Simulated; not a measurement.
# Ce3In9, PBE: a self-consistent calculation at fixed positions

Program: an electronic-structure code (development build), plane waves with its own PAW datasets. The cell is a slab in vacuum. It was generated, and needn't be a real material.

## Input

Lengths are in Å, energies in eV and positions fractional. Keys for the starting density, mixing and convergence are left out.

```yaml
crystal:
  lattice:
    - [4.751287, 0.0, 0.0]
    - [0.083061, -4.79521, 0.0]
    - [0.0, 0.0, 25.522139]
  atoms:
    - { symbol: Ce, position: [0.02372, 0.992597, 0.148719] }
    - { symbol: Ce, position: [0.95293, 0.100782, 0.326969] }
    - { symbol: Ce, position: [0.948319, 0.240885, 0.520852] }
    - { symbol: In, position: [0.01463, 0.553686, 0.046379] }
    - { symbol: In, position: [0.975205, 0.640307, 0.233703] }
    - { symbol: In, position: [0.940957, 0.593142, 0.432091] }
    - { symbol: In, position: [0.49518, 0.468384, 0.138556] }
    - { symbol: In, position: [0.435852, 0.651796, 0.332386] }
    - { symbol: In, position: [0.329428, 0.775805, 0.521461] }
    - { symbol: In, position: [0.466445, 0.881459, 0.023503] }
    - { symbol: In, position: [0.403572, 0.112133, 0.227683] }
    - { symbol: In, position: [0.445433, 0.126505, 0.423834] }
kpoints:
  mp_grid: { grid: [4, 4, 1], shift: [0.0, 0.5, 0.0] }
magnetization:
  spin_polarized: false
scf:
  occupations: { method: fermi_dirac }
  lower_state_search: "off"
hamiltonian:
  pseudopotentials: { kind: paw }
  xc: pbe
basis:
  ecutwfc: 420
```

## Result

- Free energy: -70106.8173 eV per cell, -5842.2348 eV per atom (its zero depends on the PAW datasets)
- Energy extrapolated to zero smearing: -70106.3632 eV per cell
- Valence electrons: 153
- k-points at the start of the run: 8
- Spin: not polarised

Electrons near each atom are the smooth valence density's integral over a sphere (radii in Å: Ce 1.40, In 1.40). The spheres may overlap, only waves up to 11 Å⁻¹ are summed, and the values aren't ionic charges.

| Atom | Electrons |
|---|---|
| Ce 1 | 9.44 |
| Ce 2 | 9.30 |
| Ce 3 | 9.39 |
| In 4 | 11.40 |
| In 5 | 11.53 |
| In 6 | 11.48 |
| In 7 | 11.45 |
| In 8 | 11.42 |
| In 9 | 11.53 |
| In 10 | 11.34 |
| In 11 | 11.55 |
| In 12 | 11.41 |

Long-wave Fourier components of the smooth valence density, as its integral over the cell times exp(-iG·r), in electrons:

| h k l | d, Å | Re | Im |
|---|---|---|---|
| 0 0 1 | 25.522 | -16.0 | -80.2 |
| 0 0 2 | 12.761 | 18.3 | -6.13 |
| 0 0 3 | 8.507 | -13.7 | -14.7 |
| 0 0 4 | 6.380 | 19.2 | -4.37 |
| 0 0 5 | 5.104 | 4.12 | -5.74 |
| 0 1 0 | 4.795 | -1.74 | 14.3 |
| 1 0 0 | 4.751 | 0.06 | -16.8 |
| 0 1 1 | 4.713 | -0.16 | 7.59 |
| 0 1 -1 | 4.713 | -7.58 | 4.12 |
| 1 0 1 | 4.670 | -10.1 | 3.16 |
| 1 0 -1 | 4.670 | 2.87 | 1.95 |
| 0 1 2 | 4.489 | -1.40 | 11.7 |
| 0 1 -2 | 4.489 | -3.72 | 4.60 |
| 1 0 2 | 4.452 | -3.72 | -6.05 |

This state isn't known to be the ground state.
